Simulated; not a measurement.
# S2Si2Zr2, a composed functional: a self-consistent calculation at fixed positions

Program: an electronic-structure code (development build), plane waves with its own PAW datasets. The cell is strained, with displaced atoms. It was generated, and needn't be a real material.

## Input

Lengths are in Å, energies in eV and positions fractional. Keys for the starting density, mixing and convergence are left out.

```yaml
crystal:
  lattice:
    - [3.450863, -0.045596, -0.047035]
    - [-0.045596, 3.443964, -0.122256]
    - [-0.106903, -0.27787, 8.346588]
  atoms:
    - { symbol: S, position: [0.991421, 0.536339, 0.625881] }
    - { symbol: S, position: [0.473273, 0.957183, 0.391642] }
    - { symbol: Si, position: [0.956097, 0.950004, 0.003501] }
    - { symbol: Si, position: [0.473226, 0.537766, 0.022186] }
    - { symbol: Zr, position: [0.053763, 0.525451, 0.276851] }
    - { symbol: Zr, position: [0.506263, 0.020522, 0.726001] }
kpoints:
  mp_grid: { grid: [5, 5, 2], shift: [0.5, 0.5, 0.5] }
magnetization:
  spin_polarized: false
scf:
  occupations: { method: fermi_dirac }
  lower_state_search: "off"
hamiltonian:
  pseudopotentials: { kind: paw }
  xc: { exchange: r2scan, correlation: pbesol }
basis:
  ecutwfc: 500
```

## Result

- Free energy: -11510.0581 eV per cell, -1918.3430 eV per atom (its zero depends on the PAW datasets)
- Energy extrapolated to zero smearing: -11510.0344 eV per cell
- Valence electrons: 44
- k-points at the start of the run: 25
- Spin: not polarised

Electrons near each atom are the smooth valence density's integral over a sphere (radii in Å: S 1.32, Si 1.40, Zr 1.40). The spheres may overlap, only waves up to 11 Å⁻¹ are summed, and the values aren't ionic charges.

| Atom | Electrons |
|---|---|
| S 1 | 5.66 |
| S 2 | 5.75 |
| Si 3 | 3.80 |
| Si 4 | 3.85 |
| Zr 5 | 10.32 |
| Zr 6 | 10.09 |

Long-wave Fourier components of the smooth valence density, as its integral over the cell times exp(-iG·r), in electrons:

| h k l | d, Å | Re | Im |
|---|---|---|---|
| 0 0 1 | 8.329 | -4.58 | -0.10 |
| 0 0 2 | 4.165 | -10.3 | -0.48 |
| 1 0 0 | 3.449 | -0.35 | -2.24 |
| 0 1 0 | 3.437 | -0.07 | 2.75 |
| 0 1 -1 | 3.258 | -2.05 | -9.27 |
| 1 0 -1 | 3.218 | 2.96 | 8.84 |
| 1 0 1 | 3.156 | -2.68 | -7.22 |
| 0 1 1 | 3.102 | 1.74 | 8.01 |
| 0 0 3 | 2.776 | 9.16 | -0.99 |
| 0 1 -2 | 2.746 | 0.92 | -0.92 |
| 1 0 -2 | 2.693 | -1.25 | 2.52 |
| 1 0 2 | 2.621 | 0.88 | 0.47 |
| 0 1 2 | 2.565 | -0.08 | 1.31 |
| 1 -1 0 | 2.469 | -11.4 | 0.30 |

This state isn't known to be the ground state.
